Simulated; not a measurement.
# Si4Ag3, a composed functional: a self-consistent calculation at fixed positions

Program: an electronic-structure code (development build), plane waves with its own PAW datasets. The cell is a known structure type with other elements put in, then strained and with its atoms displaced. It was generated, and needn't be a real material.

## Input

Lengths are in Å, energies in eV and positions fractional. Keys for the starting density, mixing and convergence are left out.

```yaml
crystal:
  lattice:
    - [-0.023446, 0.049458, 4.161166]
    - [3.663737, -0.037748, -0.019777]
    - [1.755524, 8.498232, -1.99314]
  atoms:
    - { symbol: Si, position: [0.34577, 0.628048, 0.719716] }
    - { symbol: Si, position: [0.652097, 0.34433, 0.276862] }
    - { symbol: Si, position: [0.442599, 0.084484, 0.870889] }
    - { symbol: Si, position: [0.582672, 0.936962, 0.136131] }
    - { symbol: Ag, position: [0.00173, 0.518997, 0.001992] }
    - { symbol: Ag, position: [0.16787, 0.822266, 0.359603] }
    - { symbol: Ag, position: [0.810021, 0.186689, 0.634929] }
kpoints:
  mp_grid: { grid: [3, 3, 1], shift: [0, 0, 0] }
magnetization:
  spin_polarized: false
scf:
  occupations: { method: fermi_dirac }
hamiltonian:
  pseudopotentials: { kind: paw }
  xc:
    exchange: pbe
    correlation: pbe
    exx: { coeff: 0.48, omega: 0.236 }
basis:
  ecutwfc: 420
```

## Result

The hybrid ran on the mesh above. Its free energy and density were then corrected to a 5×5×2 mesh, by adding the change that a PBE run showed between the two meshes.

- Free energy: -25334.0196 eV per cell, -3619.1457 eV per atom (its zero depends on the PAW datasets)
- Valence electrons: 73
- k-points at the start of the run: 5
- Spin: not polarised

Electrons near each atom are the smooth valence density's integral over a sphere (radii in Å: Si 1.40, Ag 1.40). The spheres may overlap, only waves up to 11 Å⁻¹ are summed, and the values aren't ionic charges.

| Atom | Electrons |
|---|---|
| Si 1 | 3.46 |
| Si 2 | 3.57 |
| Si 3 | 3.68 |
| Si 4 | 3.79 |
| Ag 5 | 17.99 |
| Ag 6 | 18.01 |
| Ag 7 | 17.99 |

Long-wave Fourier components of the smooth valence density, as its integral over the cell times exp(-iG·r), in electrons:

| h k l | d, Å | Re | Im |
|---|---|---|---|
| 0 0 1 | 8.539 | -2.00 | -0.73 |
| 0 0 2 | 4.269 | 6.08 | -0.62 |
| 1 0 0 | 4.064 | 22.1 | 1.02 |
| 1 0 -1 | 4.021 | 20.7 | 0.87 |
| 0 1 0 | 3.597 | -1.54 | 0.95 |
| 0 1 1 | 3.567 | -1.14 | 1.23 |
| 1 0 1 | 3.396 | -11.0 | -2.50 |
| 1 0 -2 | 3.322 | -11.1 | -0.74 |
| 0 1 -1 | 3.109 | -35.1 | 2.69 |
| 0 1 2 | 3.052 | -34.7 | 1.85 |
| 0 0 3 | 2.846 | 32.4 | 0.74 |
| 1 -1 -1 | 2.764 | 11.9 | 0.27 |
| 1 1 0 | 2.735 | 11.9 | 2.92 |
| 1 0 2 | 2.670 | 31.7 | 1.48 |

This state isn't known to be the ground state.
